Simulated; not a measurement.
# Pb2Se2, a composed functional: a self-consistent calculation at fixed positions

Program: an electronic-structure code (development build), plane waves with its own PAW datasets. The cell is strained, with displaced atoms. It was generated, and needn't be a real material.

## Input

Lengths are in Å, energies in eV and positions fractional. Keys for the starting density, mixing and convergence are left out.

```yaml
crystal:
  lattice:
    - [-3.034587, 0.057829, 3.055521]
    - [3.074921, -0.015876, 3.095855]
    - [-0.073704, 6.204453, 0.041953]
  atoms:
    - { symbol: Pb, position: [0.018472, 0.992966, 0.992224] }
    - { symbol: Pb, position: [0.475104, 0.44543, 0.510592] }
    - { symbol: Se, position: [0.979, 0.000545, 0.482277] }
    - { symbol: Se, position: [0.454227, 0.486115, 0.010331] }
kpoints:
  mp_grid: { grid: [4, 4, 3], shift: [0.5, 0.5, 0.0] }
magnetization:
  spin_polarized: false
scf:
  occupations: { method: gaussian, width: 0.2103 }
  lower_state_search: "off"
hamiltonian:
  pseudopotentials: { kind: paw }
  xc:
    exchange: { pbe: { weight: 1.0, kappa: 0.852, mu: 0.2275 } }
    correlation: lda
basis:
  ecutwfc: 420
```

## Result

- Free energy: -35064.1172 eV per cell, -8766.0293 eV per atom (its zero depends on the PAW datasets)
- Energy extrapolated to zero smearing: -35064.1172 eV per cell
- Valence electrons: 60
- k-points at the start of the run: 24
- Spin: not polarised

Electrons near each atom are the smooth valence density's integral over a sphere (radii in Å: Pb 1.40, Se 1.40). The spheres may overlap, only waves up to 11 Å⁻¹ are summed, and the values aren't ionic charges.

| Atom | Electrons |
|---|---|
| Pb 1 | 11.91 |
| Pb 2 | 11.90 |
| Se 3 | 15.05 |
| Se 4 | 15.06 |

Long-wave Fourier components of the smooth valence density, as its integral over the cell times exp(-iG·r), in electrons:

| h k l | d, Å | Re | Im |
|---|---|---|---|
| 0 0 1 | 6.203 | 0.07 | -1.21 |
| 0 1 0 | 4.363 | 0.60 | -4.10 |
| 1 0 0 | 4.305 | 0.50 | -4.67 |
| 1 0 1 | 3.582 | -6.20 | -5.40 |
| 0 1 -1 | 3.581 | -7.29 | 2.98 |
| 0 1 1 | 3.556 | -7.10 | 1.60 |
| 1 0 -1 | 3.493 | -6.38 | -3.88 |
| 0 0 2 | 3.101 | 37.4 | 0.77 |
| 1 1 0 | 3.075 | 35.8 | 8.64 |
| 1 -1 0 | 3.054 | 36.9 | 1.14 |
| 1 1 1 | 2.771 | 0.42 | -2.25 |
| 1 -1 1 | 2.766 | 0.39 | -0.15 |
| 1 1 -1 | 2.740 | 0.03 | -0.23 |
| 1 -1 -1 | 2.714 | -0.45 | 1.81 |

This state isn't known to be the ground state.
